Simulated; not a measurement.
# S4Si4I4, r2SCAN: a self-consistent calculation at fixed positions

Program: an electronic-structure code (development build), plane waves with its own PAW datasets. The cell is a known structure type with other elements put in, then strained and with its atoms displaced. It was generated, and needn't be a real material.

## Input

Lengths are in Å, energies in eV and positions fractional. Keys for the starting density, mixing and convergence are left out.

```yaml
crystal:
  lattice:
    - [7.84086, -0.081833, -0.029406]
    - [-0.097351, 9.368442, 0.117848]
    - [-0.014408, 0.04854, 3.88266]
  atoms:
    - { symbol: S, position: [0.823252, 0.061683, 0.276369] }
    - { symbol: S, position: [0.173621, 0.942717, 0.719781] }
    - { symbol: S, position: [0.31808, 0.434961, 0.220691] }
    - { symbol: S, position: [0.679814, 0.577034, 0.784768] }
    - { symbol: Si, position: [0.133083, 0.124742, 0.269828] }
    - { symbol: Si, position: [0.882841, 0.875688, 0.708849] }
    - { symbol: Si, position: [0.615339, 0.350989, 0.252346] }
    - { symbol: Si, position: [0.381898, 0.6314, 0.778547] }
    - { symbol: I, position: [0.513854, 0.842526, 0.257501] }
    - { symbol: I, position: [0.488133, 0.176704, 0.745813] }
    - { symbol: I, position: [0.000426, 0.671701, 0.228694] }
    - { symbol: I, position: [0.989587, 0.318261, 0.760338] }
kpoints:
  mp_grid: { grid: [3, 2, 5], shift: [0.5, 0.5, 0.0] }
magnetization:
  spin_polarized: false
scf:
  occupations: { method: fermi_dirac, width: 0.0393 }
  lower_state_search: "off"
hamiltonian:
  pseudopotentials: { kind: paw }
  xc: r2scan
basis:
  ecutwfc: 500
```

## Result

- Free energy: -36288.6137 eV per cell, -3024.0511 eV per atom (its zero depends on the PAW datasets)
- Energy extrapolated to zero smearing: -36288.5941 eV per cell
- Valence electrons: 108
- k-points at the start of the run: 15
- Spin: not polarised

Electrons near each atom are the smooth valence density's integral over a sphere (radii in Å: S 1.32, Si 1.40, I 1.40). The spheres may overlap, only waves up to 11 Å⁻¹ are summed, and the values aren't ionic charges.

| Atom | Electrons |
|---|---|
| S 1 | 5.22 |
| S 2 | 5.27 |
| S 3 | 5.18 |
| S 4 | 5.15 |
| Si 5 | 2.90 |
| Si 6 | 2.94 |
| Si 7 | 2.86 |
| Si 8 | 2.84 |
| I 9 | 15.04 |
| I 10 | 15.10 |
| I 11 | 15.03 |
| I 12 | 15.05 |

Long-wave Fourier components of the smooth valence density, as its integral over the cell times exp(-iG·r), in electrons:

| h k l | d, Å | Re | Im |
|---|---|---|---|
| 0 1 0 | 9.365 | 2.46 | -1.39 |
| 1 0 0 | 7.839 | 0.18 | 0.93 |
| 1 -1 0 | 6.073 | -12.5 | -0.53 |
| 1 1 0 | 5.951 | -15.9 | 0.57 |
| 0 2 0 | 4.682 | -18.7 | -0.01 |
| 1 -2 0 | 4.057 | -4.32 | 1.05 |
| 1 2 0 | 3.984 | 1.18 | -3.24 |
| 2 0 0 | 3.920 | 39.6 | 1.03 |
| 0 0 1 | 3.882 | 1.31 | -0.03 |
| 2 -1 0 | 3.643 | -3.34 | -0.38 |
| 0 1 1 | 3.618 | 27.0 | 0.08 |
| 2 1 0 | 3.589 | 5.70 | -1.99 |
| 0 1 -1 | 3.555 | -35.3 | 1.18 |
| 1 0 -1 | 3.488 | 0.54 | -0.28 |

This state isn't known to be the ground state.
